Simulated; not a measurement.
# Rh2B2Nd, r2SCAN: a self-consistent calculation at fixed positions

Program: an electronic-structure code (development build), plane waves with its own PAW datasets. The cell is a known structure type with other elements put in, at an estimated volume. It was generated, and needn't be a real material.

## Input

Lengths are in Å, energies in eV and positions fractional. Keys for the starting density, mixing and convergence are left out.

```yaml
crystal:
  lattice:
    - [0.0, 3.73649394, 0.0]
    - [3.73649394, 0.0, 0.0]
    - [1.86824697, 1.86824697, -4.66946324]
  atoms:
    - { symbol: Rh, position: [0.75, 0.25, 0.5] }
    - { symbol: Rh, position: [0.25, 0.75, 0.5] }
    - { symbol: B, position: [0.373, 0.373, 0.254] }
    - { symbol: B, position: [0.627, 0.627, 0.746] }
    - { symbol: Nd, position: [0.0, 0.0, 0.0] }
kpoints:
  mp_grid: { grid: [5, 5, 4], shift: [0.5, 0.5, 0.5] }
magnetization:
  spin_polarized: false
scf:
  occupations: { method: fermi_dirac }
  lower_state_search: standard
hamiltonian:
  pseudopotentials: { kind: paw }
  xc: r2scan
basis:
  ecutwfc: 500
```

## Result

- Free energy: -20489.3897 eV per cell, -4097.8779 eV per atom (its zero depends on the PAW datasets)
- Energy extrapolated to zero smearing: -20489.2412 eV per cell
- Valence electrons: 54
- k-points at the start of the run: 30
- Spin: not polarised

Electrons near each atom are the smooth valence density's integral over a sphere (radii in Å: Rh 1.40, B 1.15, Nd 1.40). The spheres may overlap, only waves up to 11 Å⁻¹ are summed, and the values aren't ionic charges.

| Atom | Electrons |
|---|---|
| Rh 1 | 16.84 |
| Rh 2 | 16.84 |
| B 3 | 2.90 |
| B 4 | 2.90 |
| Nd 5 | 11.66 |

Long-wave Fourier components of the smooth valence density, as its integral over the cell times exp(-iG·r), in electrons:

| h k l | d, Å | Re | Im |
|---|---|---|---|
| 0 0 1 | 4.670 | -18.1 | 0.00 |
| 0 1 0 | 3.469 | 5.39 | 0.00 |
| 0 1 1 | 3.469 | 5.39 | 0.00 |
| 1 0 0 | 3.469 | 5.39 | 0.00 |
| 1 0 1 | 3.469 | 5.39 | 0.00 |
| 1 1 1 | 2.642 | -11.4 | 0.00 |
| 1 -1 0 | 2.642 | -11.4 | 0.00 |
| 0 1 2 | 2.392 | 5.83 | 0.00 |
| 0 1 -1 | 2.392 | 5.83 | 0.00 |
| 1 0 2 | 2.392 | 5.83 | 0.00 |
| 1 0 -1 | 2.392 | 5.83 | 0.00 |
| 0 0 2 | 2.335 | 19.0 | 0.00 |
| 1 1 0 | 2.300 | 20.4 | 0.00 |
| 1 1 2 | 2.300 | 20.4 | 0.00 |

This state isn't known to be the ground state.
